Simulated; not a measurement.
# Cu2S4Cr2, RPBE: a self-consistent calculation at fixed positions

Program: an electronic-structure code (development build), plane waves with its own PAW datasets. The cell is a slab in vacuum. It was generated, and needn't be a real material.

## Input

Lengths are in Å, energies in eV and positions fractional. Keys for the starting density, mixing and convergence are left out.

```yaml
crystal:
  lattice:
    - [8.013643, 0.0, 0.0]
    - [0.051931, -3.296569, 0.0]
    - [0.0, 0.0, 21.13633996]
  atoms:
    - { symbol: Cu, position: [0.340747, 0.896698, 0.47939447] }
    - { symbol: Cu, position: [0.16784, 0.393021, 0.59784901] }
    - { symbol: S, position: [0.041487, 0.408992, 0.4680653] }
    - { symbol: S, position: [0.858127, 0.888022, 0.58696276] }
    - { symbol: Cr, position: [0.971444, 0.912337, 0.40215099] }
    - { symbol: Cr, position: [0.788505, 0.397365, 0.51889765] }
    - { symbol: S, position: [0.716159, 0.913905, 0.45292424] }
    - { symbol: S, position: [0.537287, 0.377741, 0.57003483] }
kpoints:
  mp_grid: { grid: [3, 6, 1], shift: [0.0, 0.0, 0.0] }
magnetization:
  spin_polarized: false
scf:
  occupations: { method: fermi_dirac }
  lower_state_search: "off"
hamiltonian:
  pseudopotentials: { kind: paw }
  xc: rpbe
efield:
  axis: 3
  dipole_correction: true
basis:
  ecutwfc: 420
```

## Result

- Free energy: -23643.4202 eV per cell, -2955.4275 eV per atom (its zero depends on the PAW datasets)
- Energy extrapolated to zero smearing: -23643.2429 eV per cell
- Valence electrons: 90
- k-points at the start of the run: 10
- Spin: not polarised

Electrons near each atom are the smooth valence density's integral over a sphere (radii in Å: Cu 1.40, S 1.32, Cr 1.40). The spheres may overlap, only waves up to 11 Å⁻¹ are summed, and the values aren't ionic charges.

| Atom | Electrons |
|---|---|
| Cu 1 | 17.89 |
| Cu 2 | 17.86 |
| S 3 | 5.52 |
| S 4 | 5.31 |
| Cr 5 | 13.41 |
| Cr 6 | 14.10 |
| S 7 | 5.51 |
| S 8 | 5.08 |

Long-wave Fourier components of the smooth valence density, as the integral over the cell of the density times exp(-iG·r), in electrons:

| h k l | d, Å | Re | Im |
|---|---|---|---|
| 0 0 1 | 21.136 | -81.0 | 4.83 |
| 0 0 2 | 10.568 | 57.7 | -7.24 |
| 1 0 0 | 8.013 | 17.2 | -6.71 |
| 1 0 1 | 7.492 | -7.67 | 3.57 |
| 1 0 -1 | 7.492 | -18.6 | 6.96 |
| 0 0 3 | 7.045 | -28.8 | 5.82 |
| 1 0 2 | 6.385 | -5.07 | 0.92 |
| 1 0 -2 | 6.385 | 10.5 | -4.07 |
| 1 0 3 | 5.291 | 14.7 | -4.75 |
| 1 0 -3 | 5.291 | 4.33 | -0.86 |
| 0 0 4 | 5.284 | 4.45 | -0.87 |
| 1 0 4 | 4.411 | -16.6 | 6.17 |
| 1 0 -4 | 4.411 | -20.6 | 5.79 |
| 0 0 5 | 4.227 | 8.67 | -5.87 |

This state isn't known to be the ground state. Spin polarisation was switched off, and a magnetic state may lie much lower.
